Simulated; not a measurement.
# SbNi2Mn2, r2SCAN: a self-consistent calculation at fixed positions

Program: an electronic-structure code (development build), plane waves with its own PAW datasets. The cell is a crystal's, with a point defect. It was generated, and needn't be a real material.

## Input

Lengths are in Å, energies in eV and positions fractional. Keys for the starting density, mixing and convergence are left out.

```yaml
crystal:
  lattice:
    - [-2.942539, 6.251368, 3.005071]
    - [2.772908, -0.018784, 2.873008]
    - [2.698843, 2.976196, 0.055281]
  atoms:
    - { symbol: Sb, position: [0.990111, 0.970273, 0.989428] }
    - { symbol: Ni, position: [0.218887, 0.717117, 0.51924] }
    - { symbol: Ni, position: [0.767623, 0.244517, 0.453067] }
    - { symbol: Mn, position: [0.130175, 0.358402, 0.208278] }
    - { symbol: Mn, position: [0.630982, 0.836051, 0.221453] }
kpoints:
  mp_grid: { grid: [3, 5, 6], shift: [0.5, 0.5, 0.5] }
magnetization:
  spin_polarized: false
scf:
  occupations: { method: fermi_dirac }
  lower_state_search: "off"
hamiltonian:
  pseudopotentials: { kind: paw }
  xc: r2scan
basis:
  ecutwfc: 500
```

## Result

- Free energy: -25990.4823 eV per cell, -5198.0965 eV per atom (its zero depends on the PAW datasets)
- Energy extrapolated to zero smearing: -25990.2909 eV per cell
- Valence electrons: 81
- k-points at the start of the run: 45
- Spin: not polarised

Electrons near each atom are the smooth valence density's integral over a sphere (radii in Å: Sb 1.40, Ni 1.38, Mn 1.40). The spheres may overlap, only waves up to 11 Å⁻¹ are summed, and the values aren't ionic charges.

| Atom | Electrons |
|---|---|
| Sb 1 | 13.42 |
| Ni 2 | 17.58 |
| Ni 3 | 17.53 |
| Mn 4 | 14.82 |
| Mn 5 | 14.17 |

Long-wave Fourier components of the smooth valence density, as its integral over the cell times exp(-iG·r), in electrons:

| h k l | d, Å | Re | Im |
|---|---|---|---|
| 1 0 0 | 6.906 | 18.5 | 1.08 |
| 1 0 1 | 3.530 | 12.4 | 0.85 |
| 0 1 0 | 3.453 | 5.95 | 2.35 |
| 2 0 0 | 3.453 | -19.3 | -23.5 |
| 1 -1 0 | 3.356 | -14.3 | 22.5 |
| 0 1 1 | 3.348 | 6.14 | 2.37 |
| 1 1 1 | 3.323 | -26.2 | 16.5 |
| 0 0 1 | 3.245 | -13.3 | -22.9 |
| 2 0 1 | 3.050 | 14.9 | 3.22 |
| 1 1 0 | 2.877 | 13.8 | 3.54 |
| 1 -1 -1 | 2.775 | 15.0 | 2.62 |
| 2 1 1 | 2.733 | 3.28 | 1.60 |
| 2 -1 0 | 2.715 | 1.65 | 1.19 |
| 1 0 -1 | 2.568 | -0.87 | -0.02 |

This state isn't known to be the ground state.
